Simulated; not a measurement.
# F8K2Au2, PBE: a self-consistent calculation at fixed positions

Program: an electronic-structure code (development build), plane waves with its own PAW datasets. The cell is strained, with displaced atoms. It was generated, and needn't be a real material.

## Input

Lengths are in Å, energies in eV and positions fractional. Keys for the starting density, mixing and convergence are left out.

```yaml
crystal:
  lattice:
    - [-0.002466, 6.030168, -0.00186]
    - [6.030021, -0.002466, -0.006212]
    - [3.019678, 3.015618, -5.707244]
  atoms:
    - { symbol: F, position: [0.794782, 0.288424, 0.778171] }
    - { symbol: F, position: [0.26717, 0.46924, 0.753015] }
    - { symbol: F, position: [0.465826, 0.937625, 0.759553] }
    - { symbol: F, position: [0.952587, 0.78242, 0.776526] }
    - { symbol: F, position: [0.712096, 0.539093, 0.249237] }
    - { symbol: F, position: [0.207855, 0.719481, 0.238116] }
    - { symbol: F, position: [0.050194, 0.205503, 0.2335] }
    - { symbol: F, position: [0.576501, 0.056746, 0.223878] }
    - { symbol: K, position: [0.254211, 0.238975, 0.479499] }
    - { symbol: K, position: [0.717888, 0.757241, 0.497994] }
    - { symbol: Au, position: [0.501895, 0.985413, 0.00169] }
    - { symbol: Au, position: [0.01556, 0.502328, 0.994557] }
kpoints:
  mp_grid: { grid: [4, 4, 3], shift: [0.5, 0.5, 0.5] }
magnetization:
  spin_polarized: false
scf:
  occupations: { method: fermi_dirac }
  lower_state_search: "off"
hamiltonian:
  pseudopotentials: { kind: paw }
  xc: pbe
basis:
  ecutwfc: 420
```

## Result

- Free energy: -35839.9409 eV per cell, -2986.6617 eV per atom (its zero depends on the PAW datasets)
- Energy extrapolated to zero smearing: -35839.9408 eV per cell
- Valence electrons: 112
- k-points at the start of the run: 24
- Spin: not polarised

Electrons near each atom are the smooth valence density's integral over a sphere (radii in Å: F 0.96, K 1.40, Au 1.40). The spheres may overlap, only waves up to 11 Å⁻¹ are summed, and the values aren't ionic charges.

| Atom | Electrons |
|---|---|
| F 1 | 6.64 |
| F 2 | 6.75 |
| F 3 | 6.68 |
| F 4 | 6.69 |
| F 5 | 6.65 |
| F 6 | 6.68 |
| F 7 | 6.68 |
| F 8 | 6.66 |
| K 9 | 7.84 |
| K 10 | 7.87 |
| Au 11 | 17.99 |
| Au 12 | 18.25 |

Long-wave Fourier components of the smooth valence density, as its integral over the cell times exp(-iG·r), in electrons:

| h k l | d, Å | Re | Im |
|---|---|---|---|
| 0 0 1 | 5.703 | 22.7 | -0.76 |
| 0 1 1 | 5.335 | -2.24 | -0.49 |
| 1 0 1 | 5.332 | 2.39 | 0.79 |
| 1 0 0 | 5.330 | -0.12 | -0.07 |
| 0 1 0 | 5.326 | 0.47 | 2.41 |
| 1 -1 0 | 4.266 | -29.5 | 5.42 |
| 1 1 1 | 4.262 | -26.6 | 0.93 |
| 1 -1 -1 | 3.418 | -36.3 | 3.98 |
| 1 1 2 | 3.417 | -36.7 | -1.70 |
| 1 -1 1 | 3.414 | -40.1 | -1.09 |
| 1 1 0 | 3.411 | -36.1 | -0.14 |
| 0 1 2 | 3.219 | 1.34 | -1.81 |
| 1 0 2 | 3.217 | -3.43 | 1.24 |
| 1 0 -1 | 3.215 | 1.68 | -0.87 |

This state isn't known to be the ground state.
